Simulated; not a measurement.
# Pd2Au4, HSE06: a self-consistent calculation at fixed positions

Program: an electronic-structure code (development build), plane waves with its own PAW datasets. The cell is a known structure type with other elements put in, at an estimated volume. It was generated, and needn't be a real material.

## Input

Lengths are in Å, energies in eV and positions fractional. Keys for the starting density, mixing and convergence are left out.

```yaml
crystal:
  lattice:
    - [0.0, 0.0, 5.25769307]
    - [3.53099535, -3.53099535, 2.62884654]
    - [3.53099535, 3.53099535, -2.62884654]
  atoms:
    - { symbol: Pd, position: [0.25, 0.0, 0.0], spin: 1.0 }
    - { symbol: Pd, position: [0.75, 0.0, 0.0], spin: 1.0 }
    - { symbol: Au, position: [0.658, 0.5, 0.816], spin: 0.0 }
    - { symbol: Au, position: [0.158, 0.184, 0.5], spin: 0.0 }
    - { symbol: Au, position: [0.342, 0.5, 0.184], spin: 0.0 }
    - { symbol: Au, position: [0.842, 0.816, 0.5], spin: 0.0 }
kpoints:
  mp_grid: { grid: [4, 4, 4], shift: [0, 0, 0] }
magnetization:
  spin_polarized: true
scf:
  occupations: { method: gaussian, width: 0.0256 }
hamiltonian:
  pseudopotentials: { kind: paw }
  xc: hse06
basis:
  ecutwfc: 420
```

## Result

- Free energy: -66557.2050 eV per cell, -11092.8675 eV per atom (its zero depends on the PAW datasets)
- Energy extrapolated to zero smearing: -66557.2048 eV per cell
- Valence electrons: 112
- k-points at the start of the run: 13
- Spin: collinear
- Total spin moment of the cell: about 0.5 μB

Electrons near each atom are the smooth valence density's integral over a sphere (radii in Å: Pd 1.40, Au 1.40). The spheres may overlap, only waves up to 11 Å⁻¹ are summed, and the values aren't ionic charges. The spin moments are the program's own, from other spheres that don't overlap.

| Atom | Electrons | Spin moment, μB |
|---|---|---|
| Pd 1 | 17.16 | 0.26 |
| Pd 2 | 17.16 | 0.26 |
| Au 3 | 17.59 | -0.01 |
| Au 4 | 17.59 | -0.01 |
| Au 5 | 17.59 | -0.01 |
| Au 6 | 17.59 | -0.01 |

Long-wave Fourier components of the smooth valence density, as its integral over the cell times exp(-iG·r), in electrons:

| h k l | d, Å | Re | Im |
|---|---|---|---|
| 0 1 0 | 4.994 | 11.6 | 0.00 |
| 0 0 1 | 4.994 | 11.6 | 0.00 |
| 0 1 -1 | 3.531 | 4.60 | 0.00 |
| 0 1 1 | 3.531 | 4.60 | 0.00 |
| 1 0 1 | 2.707 | -32.6 | 0.00 |
| 1 1 1 | 2.707 | 32.6 | 0.00 |
| 1 -1 0 | 2.707 | 32.6 | 0.00 |
| 1 1 -2 | 2.707 | -32.6 | 0.00 |
| 1 2 0 | 2.707 | -32.6 | 0.00 |
| 1 2 -1 | 2.707 | 32.6 | 0.00 |
| 1 -1 -1 | 2.707 | -32.6 | 0.00 |
| 1 0 -2 | 2.707 | 32.6 | 0.00 |
| 2 1 -1 | 2.629 | 20.5 | 0.00 |
| 0 2 0 | 2.497 | 26.1 | 0.00 |

This state isn't known to be the ground state.
